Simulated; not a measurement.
# Zn4Ge2O10, PBE: a self-consistent calculation at fixed positions

Program: an electronic-structure code (development build), plane waves with its own PAW datasets. The cell is a known structure type with other elements put in, then strained and with its atoms displaced. It was generated, and needn't be a real material.

## Input

Lengths are in Å, energies in eV and positions fractional. Keys for the starting density, mixing and convergence are left out.

```yaml
crystal:
  lattice:
    - [-0.14653, -0.007137, 5.22232]
    - [3.987474, -5.311163, 2.499595]
    - [4.628653, 5.69118, -2.737829]
  atoms:
    - { symbol: Zn, position: [0.882611, 0.380703, 0.045601] }
    - { symbol: Zn, position: [0.21479, 0.654426, 0.94904] }
    - { symbol: Zn, position: [0.891124, 0.952741, 0.620961] }
    - { symbol: Zn, position: [0.207284, 0.074844, 0.373531] }
    - { symbol: Ge, position: [0.389073, 0.118939, 0.849092] }
    - { symbol: Ge, position: [0.663535, 0.848805, 0.136095] }
    - { symbol: O, position: [0.185868, 0.373803, 0.940003] }
    - { symbol: O, position: [0.632254, 0.6237, 0.054599] }
    - { symbol: O, position: [0.17736, 0.052658, 0.610456] }
    - { symbol: O, position: [0.614714, 0.91186, 0.339214] }
    - { symbol: O, position: [0.699359, 0.174035, 0.858866] }
    - { symbol: O, position: [0.980109, 0.848749, 0.174358] }
    - { symbol: O, position: [0.022487, 0.289851, 0.323591] }
    - { symbol: O, position: [0.023678, 0.660773, 0.676255] }
    - { symbol: O, position: [0.419482, 0.986739, 0.987798] }
    - { symbol: O, position: [0.544489, 0.500862, 0.490882] }
kpoints:
  mp_grid: { grid: [4, 3, 3], shift: [0.5, 0.0, 0.0] }
magnetization:
  spin_polarized: false
scf:
  occupations: { method: fermi_dirac }
  lower_state_search: "off"
hamiltonian:
  pseudopotentials: { kind: paw }
  xc: pbe
basis:
  ecutwfc: 420
```

## Result

- Free energy: -27524.1139 eV per cell, -1720.2571 eV per atom (its zero depends on the PAW datasets)
- Energy extrapolated to zero smearing: -27523.8554 eV per cell
- Valence electrons: 136
- k-points at the start of the run: 18
- Spin: not polarised

Electrons near each atom are the smooth valence density's integral over a sphere (radii in Å: Zn 1.40, Ge 1.40, O 0.95). The spheres may overlap, only waves up to 11 Å⁻¹ are summed, and the values aren't ionic charges.

| Atom | Electrons |
|---|---|
| Zn 1 | 11.88 |
| Zn 2 | 11.34 |
| Zn 3 | 11.31 |
| Zn 4 | 12.42 |
| Ge 5 | 15.34 |
| Ge 6 | 17.56 |
| O 7 | 5.70 |
| O 8 | 6.05 |
| O 9 | 5.75 |
| O 10 | 5.87 |
| O 11 | 5.71 |
| O 12 | 5.87 |
| O 13 | 5.57 |
| O 14 | 5.35 |
| O 15 | 6.07 |
| O 16 | 5.06 |

Long-wave Fourier components of the smooth valence density, as its integral over the cell times exp(-iG·r), in electrons:

| h k l | d, Å | Re | Im |
|---|---|---|---|
| 0 0 1 | 7.069 | 25.4 | -0.80 |
| 0 1 0 | 6.483 | 25.8 | 1.95 |
| 0 1 -1 | 5.481 | -23.9 | 3.50 |
| 1 0 0 | 4.712 | 6.63 | -2.98 |
| 1 1 -1 | 4.708 | 5.66 | -7.37 |
| 1 0 -1 | 4.571 | -24.6 | 2.41 |
| 1 1 0 | 4.351 | -19.9 | -6.30 |
| 0 1 1 | 4.290 | -5.26 | 3.28 |
| 1 1 -2 | 3.594 | 3.03 | -4.07 |
| 0 0 2 | 3.534 | 16.4 | 2.03 |
| 1 0 1 | 3.487 | 1.68 | 2.67 |
| 0 1 -2 | 3.475 | -47.1 | -1.27 |
| 1 -1 0 | 3.433 | 3.49 | 0.08 |
| 1 2 -1 | 3.334 | 3.81 | -1.14 |

This state isn't known to be the ground state.
